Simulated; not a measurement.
# Mn2Ca6N6Se, PBE: a self-consistent calculation at fixed positions

Program: an electronic-structure code (development build), plane waves with its own PAW datasets. The cell is a known structure type with other elements put in, then strained and with its atoms displaced. It was generated, and needn't be a real material.

## Input

Lengths are in Å, energies in eV and positions fractional. Keys for the starting density, mixing and convergence are left out.

```yaml
crystal:
  lattice:
    - [4.648503, 2.703726, 3.201874]
    - [-4.617654, 2.652987, 3.199619]
    - [-0.028517, -5.401493, 3.238265]
  atoms:
    - { symbol: Mn, position: [0.37961, 0.370367, 0.363894] }
    - { symbol: Mn, position: [0.615903, 0.605635, 0.618562] }
    - { symbol: Ca, position: [0.209739, 0.338373, 0.887594] }
    - { symbol: Ca, position: [0.892334, 0.199417, 0.359782] }
    - { symbol: Ca, position: [0.371319, 0.89461, 0.225558] }
    - { symbol: Ca, position: [0.801658, 0.636305, 0.106623] }
    - { symbol: Ca, position: [0.111917, 0.805683, 0.678008] }
    - { symbol: Ca, position: [0.655904, 0.11149, 0.790424] }
    - { symbol: "N", position: [0.530419, 0.274103, 0.144132] }
    - { symbol: "N", position: [0.149278, 0.527633, 0.28184] }
    - { symbol: "N", position: [0.268469, 0.165556, 0.547458] }
    - { symbol: "N", position: [0.488914, 0.69051, 0.835987] }
    - { symbol: "N", position: [0.829409, 0.472566, 0.715185] }
    - { symbol: "N", position: [0.710566, 0.825923, 0.450864] }
    - { symbol: Se, position: [0.003128, 0.99455, 0.990967] }
kpoints:
  mp_grid: { grid: [3, 3, 3], shift: [0.0, 0.5, 0.0] }
magnetization:
  spin_polarized: false
scf:
  occupations: { method: fermi_dirac }
  lower_state_search: "off"
hamiltonian:
  pseudopotentials: { kind: paw }
  xc: pbe
basis:
  ecutwfc: 420
```

## Result

- Free energy: -26483.7468 eV per cell, -1765.5831 eV per atom (its zero depends on the PAW datasets)
- Energy extrapolated to zero smearing: -26483.6495 eV per cell
- Valence electrons: 136
- k-points at the start of the run: 14
- Spin: not polarised

Electrons near each atom are the smooth valence density's integral over a sphere (radii in Å: Mn 1.40, Ca 1.40, N 1.02, Se 1.40). The spheres may overlap, only waves up to 11 Å⁻¹ are summed, and the values aren't ionic charges.

| Atom | Electrons |
|---|---|
| Mn 1 | 15.37 |
| Mn 2 | 16.00 |
| Ca 3 | 8.64 |
| Ca 4 | 8.54 |
| Ca 5 | 8.52 |
| Ca 6 | 8.60 |
| Ca 7 | 8.64 |
| Ca 8 | 8.57 |
| N 9 | 4.76 |
| N 10 | 4.70 |
| N 11 | 4.72 |
| N 12 | 4.83 |
| N 13 | 4.84 |
| N 14 | 4.72 |
| Se 15 | 15.53 |

Long-wave Fourier components of the smooth valence density, as its integral over the cell times exp(-iG·r), in electrons:

| h k l | d, Å | Re | Im |
|---|---|---|---|
| 0 0 1 | 6.221 | -2.61 | 1.14 |
| 1 0 0 | 6.178 | -4.10 | 0.75 |
| 0 1 0 | 6.141 | -3.93 | -2.30 |
| 1 0 -1 | 4.679 | 27.6 | -2.56 |
| 0 1 -1 | 4.635 | 26.1 | 0.11 |
| 1 -1 0 | 4.633 | 29.9 | -2.72 |
| 0 1 1 | 4.146 | 5.42 | 1.07 |
| 1 0 1 | 4.138 | 6.85 | 1.52 |
| 1 1 0 | 4.122 | 5.97 | -1.29 |
| 1 -1 -1 | 3.730 | -3.90 | -4.45 |
| 1 1 -1 | 3.713 | -4.13 | -1.81 |
| 1 -1 1 | 3.701 | -0.07 | 0.32 |
| 1 1 1 | 3.213 | 13.4 | 7.59 |
| 0 0 2 | 3.110 | -5.61 | 3.16 |

This state isn't known to be the ground state.
